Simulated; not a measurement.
# Mn2Ba2Cr2, r2SCANh: a self-consistent calculation at fixed positions

Program: an electronic-structure code (development build), plane waves with its own PAW datasets. The cell is a known structure type with other elements put in, at an estimated volume. It was generated, and needn't be a real material.

## Input

Lengths are in Å, energies in eV and positions fractional. Keys for the starting density, mixing and convergence are left out.

```yaml
crystal:
  lattice:
    - [2.20954436, 3.82703921, 0.0]
    - [-2.20954436, 3.82703921, 0.0]
    - [0.0, 0.0, 9.25666826]
  atoms:
    - { symbol: Mn, position: [0.3333, 0.3334, 0.25], spin: 4.5 }
    - { symbol: Mn, position: [0.6666, 0.6667, 0.75], spin: -4.5 }
    - { symbol: Ba, position: [0.0, 0.0, 0.0] }
    - { symbol: Ba, position: [0.0, 0.0, 0.5] }
    - { symbol: Cr, position: [0.3333, 0.3334, 0.75], spin: 3.0 }
    - { symbol: Cr, position: [0.6666, 0.6667, 0.25], spin: -3.0 }
kpoints:
  mp_grid: { grid: [3, 3, 1], shift: [0, 0, 0] }
magnetization:
  spin_polarized: true
scf:
  occupations: { method: fermi_dirac }
hamiltonian:
  pseudopotentials: { kind: paw }
  xc: r2scanh
basis:
  ecutwfc: 500
```

## Result

The hybrid ran on the mesh above. Its free energy and density were then corrected to a 5×5×2 mesh, by adding the change that an r2SCAN run showed between the two meshes.

- Free energy: -26497.1657 eV per cell, -4416.1943 eV per atom (its zero depends on the PAW datasets)
- Valence electrons: 78
- k-points at the start of the run: 5
- Spin: collinear
- Total spin moment of the cell: about 0.0 μB

Electrons near each atom are the smooth valence density's integral over a sphere (radii in Å: Mn 1.40, Ba 1.40, Cr 1.40). The spheres may overlap, only waves up to 11 Å⁻¹ are summed, and the values aren't ionic charges. The spin moments are the program's own, from other spheres that don't overlap.

| Atom | Electrons | Spin moment, μB |
|---|---|---|
| Mn 1 | 14.16 | 4.11 |
| Mn 2 | 14.16 | -4.11 |
| Ba 3 | 7.41 | 0.00 |
| Ba 4 | 7.41 | 0.00 |
| Cr 5 | 13.17 | 3.74 |
| Cr 6 | 13.17 | -3.74 |

Long-wave Fourier components of the smooth valence density, as its integral over the cell times exp(-iG·r), in electrons:

| h k l | d, Å | Re | Im |
|---|---|---|---|
| 0 0 2 | 4.628 | -36.5 | 0.00 |
| 1 0 0 | 3.827 | -12.5 | -0.01 |
| 0 1 0 | 3.827 | -12.5 | 0.01 |
| 1 1 0 | 3.827 | -12.5 | 0.00 |
| 1 0 1 | 3.537 | -1.59 | 0.00 |
| 1 0 -1 | 3.537 | 1.59 | 0.00 |
| 0 1 1 | 3.537 | -1.59 | 0.00 |
| 0 1 -1 | 3.537 | 1.59 | 0.00 |
| 1 1 1 | 3.537 | 1.59 | 0.00 |
| 1 1 -1 | 3.537 | -1.59 | 0.00 |
| 0 1 2 | 2.949 | 26.1 | -0.01 |
| 0 1 -2 | 2.949 | 26.1 | -0.01 |
| 1 0 2 | 2.949 | 26.1 | 0.01 |
| 1 0 -2 | 2.949 | 26.1 | 0.01 |

This state isn't known to be the ground state.
